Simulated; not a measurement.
# Ba2F2Ag2Hg2, a composed functional: a self-consistent calculation at fixed positions

Program: an electronic-structure code (development build), plane waves with its own PAW datasets. The cell is a known structure type with other elements put in, at an estimated volume. It was generated, and needn't be a real material.

## Input

Lengths are in Å, energies in eV and positions fractional. Keys for the starting density, mixing and convergence are left out.

```yaml
crystal:
  lattice:
    - [4.473144, 0.0, 0.0]
    - [0.0, 4.473144, 0.0]
    - [0.0, 0.0, 9.855572]
  atoms:
    - { symbol: Ba, position: [0.75, 0.75, 0.35079] }
    - { symbol: Ba, position: [0.25, 0.25, 0.64921] }
    - { symbol: F, position: [0.25, 0.75, 0.5] }
    - { symbol: F, position: [0.75, 0.25, 0.5] }
    - { symbol: Ag, position: [0.25, 0.75, 0.0] }
    - { symbol: Ag, position: [0.75, 0.25, 0.0] }
    - { symbol: Hg, position: [0.25, 0.25, 0.16604] }
    - { symbol: Hg, position: [0.75, 0.75, 0.83396] }
kpoints:
  mp_grid: { grid: [4, 4, 2], shift: [0.0, 0.0, 0.5] }
magnetization:
  spin_polarized: false
scf:
  occupations: { method: fermi_dirac }
  lower_state_search: "off"
hamiltonian:
  pseudopotentials: { kind: paw }
  xc: { exchange: pbe, correlation: lyp }
basis:
  ecutwfc: 420
```

## Result

- Free energy: -56288.1103 eV per cell, -7036.0138 eV per atom (its zero depends on the PAW datasets)
- Energy extrapolated to zero smearing: -56288.0782 eV per cell
- Valence electrons: 112
- k-points at the start of the run: 6
- Spin: not polarised

Electrons near each atom are the smooth valence density's integral over a sphere (radii in Å: Ba 1.40, F 0.96, Ag 1.40, Hg 1.40). The spheres may overlap, only waves up to 11 Å⁻¹ are summed, and the values aren't ionic charges.

| Atom | Electrons |
|---|---|
| Ba 1 | 7.33 |
| Ba 2 | 7.33 |
| F 3 | 6.70 |
| F 4 | 6.70 |
| Ag 5 | 18.11 |
| Ag 6 | 18.11 |
| Hg 7 | 18.68 |
| Hg 8 | 18.68 |

Long-wave Fourier components of the smooth valence density, as its integral over the cell times exp(-iG·r), in electrons:

| h k l | d, Å | Re | Im |
|---|---|---|---|
| 0 0 1 | 9.856 | 31.5 | 0.00 |
| 0 0 2 | 4.928 | 25.0 | 0.00 |
| 0 1 1 | 4.073 | -18.0 | 0.00 |
| 0 1 -1 | 4.073 | 18.0 | 0.00 |
| 1 0 1 | 4.073 | -18.0 | 0.00 |
| 1 0 -1 | 4.073 | 18.0 | 0.00 |
| 0 1 2 | 3.312 | -31.1 | 0.00 |
| 0 1 -2 | 3.312 | 31.1 | 0.00 |
| 1 0 2 | 3.312 | -31.1 | 0.00 |
| 1 0 -2 | 3.312 | 31.1 | 0.00 |
| 0 0 3 | 3.285 | -3.96 | 0.00 |
| 1 1 0 | 3.163 | 3.98 | 0.00 |
| 1 -1 0 | 3.163 | -3.98 | 0.00 |
| 1 1 1 | 3.012 | 5.78 | 0.00 |

This state isn't known to be the ground state.
